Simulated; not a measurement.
# Sb2Nb2O8Ni, PBE: a self-consistent calculation at fixed positions

Program: an electronic-structure code (development build), plane waves with its own PAW datasets. The cell is a crystal's, with a point defect. It was generated, and needn't be a real material.

## Input

Lengths are in Å, energies in eV and positions fractional. Keys for the starting density, mixing and convergence are left out.

```yaml
crystal:
  lattice:
    - [5.486421, -0.066123, -0.044337]
    - [-0.074182, 6.320096, -0.002451]
    - [-0.143377, -0.000827, 5.118762]
  atoms:
    - { symbol: Sb, position: [0.277555, 0.309198, 0.531476] }
    - { symbol: Sb, position: [0.714954, 0.692472, 0.495366] }
    - { symbol: Nb, position: [0.211861, 0.835182, 0.983178] }
    - { symbol: Nb, position: [0.737769, 0.195341, 0.954988] }
    - { symbol: O, position: [0.884691, 0.363924, 0.262873] }
    - { symbol: O, position: [0.604722, 0.393017, 0.729773] }
    - { symbol: O, position: [0.126329, 0.616931, 0.723414] }
    - { symbol: O, position: [0.378272, 0.61721, 0.276146] }
    - { symbol: O, position: [0.410373, 0.102812, 0.239564] }
    - { symbol: O, position: [0.070181, 0.086985, 0.752673] }
    - { symbol: O, position: [0.597826, 0.872757, 0.769514] }
    - { symbol: O, position: [0.953206, 0.902835, 0.197641] }
    - { symbol: Ni, position: [0.673897, 0.210031, 0.501214] }
kpoints:
  mp_grid: { grid: [4, 3, 4], shift: [0.0, 0.0, 0.5] }
magnetization:
  spin_polarized: false
scf:
  occupations: { method: fermi_dirac, width: 0.0104 }
  lower_state_search: "off"
hamiltonian:
  pseudopotentials: { kind: paw }
  xc: pbe
basis:
  ecutwfc: 420
```

## Result

- Free energy: -32450.0845 eV per cell, -2496.1603 eV per atom (its zero depends on the PAW datasets)
- Energy extrapolated to zero smearing: -32450.0845 eV per cell
- Valence electrons: 122
- k-points at the start of the run: 24
- Spin: not polarised

Electrons near each atom are the smooth valence density's integral over a sphere (radii in Å: Sb 1.40, Nb 1.40, O 0.95, Ni 1.38). The spheres may overlap, only waves up to 11 Å⁻¹ are summed, and the values aren't ionic charges.

| Atom | Electrons |
|---|---|
| Sb 1 | 13.22 |
| Sb 2 | 13.08 |
| Nb 3 | 11.48 |
| Nb 4 | 11.59 |
| O 5 | 5.62 |
| O 6 | 5.95 |
| O 7 | 5.62 |
| O 8 | 5.59 |
| O 9 | 5.63 |
| O 10 | 5.66 |
| O 11 | 5.68 |
| O 12 | 5.66 |
| Ni 13 | 18.86 |

Long-wave Fourier components of the smooth valence density, as its integral over the cell times exp(-iG·r), in electrons:

| h k l | d, Å | Re | Im |
|---|---|---|---|
| 0 1 0 | 6.319 | 5.45 | -16.2 |
| 1 0 0 | 5.482 | -9.82 | 13.3 |
| 0 0 1 | 5.117 | -20.6 | 6.02 |
| 1 -1 0 | 4.190 | -9.64 | -6.32 |
| 1 1 0 | 4.093 | 15.3 | 10.4 |
| 0 1 -1 | 3.979 | 13.1 | 14.7 |
| 0 1 1 | 3.975 | 16.7 | 14.7 |
| 1 0 -1 | 3.810 | 14.3 | -11.4 |
| 1 0 1 | 3.675 | 12.1 | -12.8 |
| 1 -1 -1 | 3.286 | -12.1 | -1.81 |
| 1 1 -1 | 3.240 | 19.4 | -8.68 |
| 1 -1 1 | 3.200 | -15.4 | 0.17 |
| 0 2 0 | 3.159 | -28.5 | -4.70 |
| 1 1 1 | 3.154 | 14.0 | -6.68 |

This state isn't known to be the ground state.
